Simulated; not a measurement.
# Sn2Hf2Se2, PBE: a self-consistent calculation at fixed positions

Program: an electronic-structure code (development build), plane waves with its own PAW datasets. The cell is a known structure type with other elements put in, then strained and with its atoms displaced. It was generated, and needn't be a real material.

## Input

Lengths are in Å, energies in eV and positions fractional. Keys for the starting density, mixing and convergence are left out.

```yaml
crystal:
  lattice:
    - [3.926423, -0.006231, 0.003179]
    - [-0.006231, 4.088571, 0.012589]
    - [0.006991, 0.027688, 8.179699]
  atoms:
    - { symbol: Sn, position: [0.041191, 0.966492, 3.7e-05] }
    - { symbol: Sn, position: [0.491723, 0.522063, 0.017539] }
    - { symbol: Hf, position: [0.022044, 0.598417, 0.272355] }
    - { symbol: Hf, position: [0.483071, 0.050493, 0.740255] }
    - { symbol: Se, position: [0.012606, 0.500084, 0.630955] }
    - { symbol: Se, position: [0.508021, 0.063948, 0.391525] }
kpoints:
  mp_grid: { grid: [5, 5, 3], shift: [0.0, 0.0, 0.0] }
magnetization:
  spin_polarized: false
scf:
  occupations: { method: methfessel_paxton, width: 0.0169 }
  lower_state_search: "off"
hamiltonian:
  pseudopotentials: { kind: paw }
  xc: pbe
basis:
  ecutwfc: 420
```

## Result

- Free energy: -54431.9364 eV per cell, -9071.9894 eV per atom (its zero depends on the PAW datasets)
- Energy extrapolated to zero smearing: -54431.9364 eV per cell
- Valence electrons: 112
- k-points at the start of the run: 38
- Spin: not polarised

Electrons near each atom are the smooth valence density's integral over a sphere (radii in Å: Sn 1.40, Hf 1.40, Se 1.40). The spheres may overlap, only waves up to 11 Å⁻¹ are summed, and the values aren't ionic charges.

| Atom | Electrons |
|---|---|
| Sn 1 | 12.71 |
| Sn 2 | 12.66 |
| Hf 3 | 23.90 |
| Hf 4 | 23.86 |
| Se 5 | 15.05 |
| Se 6 | 15.03 |

Long-wave Fourier components of the smooth valence density, as its integral over the cell times exp(-iG·r), in electrons:

| h k l | d, Å | Re | Im |
|---|---|---|---|
| 0 0 1 | 8.180 | -1.23 | 0.32 |
| 0 0 2 | 4.090 | -18.1 | 0.69 |
| 0 1 0 | 4.088 | 1.62 | 4.02 |
| 1 0 0 | 3.926 | -0.41 | -8.37 |
| 0 1 1 | 3.667 | 15.0 | 24.9 |
| 0 1 -1 | 3.648 | -13.8 | -13.3 |
| 1 0 1 | 3.542 | -0.11 | -22.6 |
| 1 0 -1 | 3.537 | -1.00 | 18.1 |
| 0 1 2 | 2.901 | 1.22 | 13.9 |
| 0 1 -2 | 2.882 | -0.83 | -18.5 |
| 1 -1 0 | 2.836 | -35.7 | -19.5 |
| 1 0 2 | 2.835 | -3.44 | -10.7 |
| 1 0 -2 | 2.830 | -1.43 | 14.3 |
| 1 1 0 | 2.828 | -32.7 | 19.3 |

This state isn't known to be the ground state.
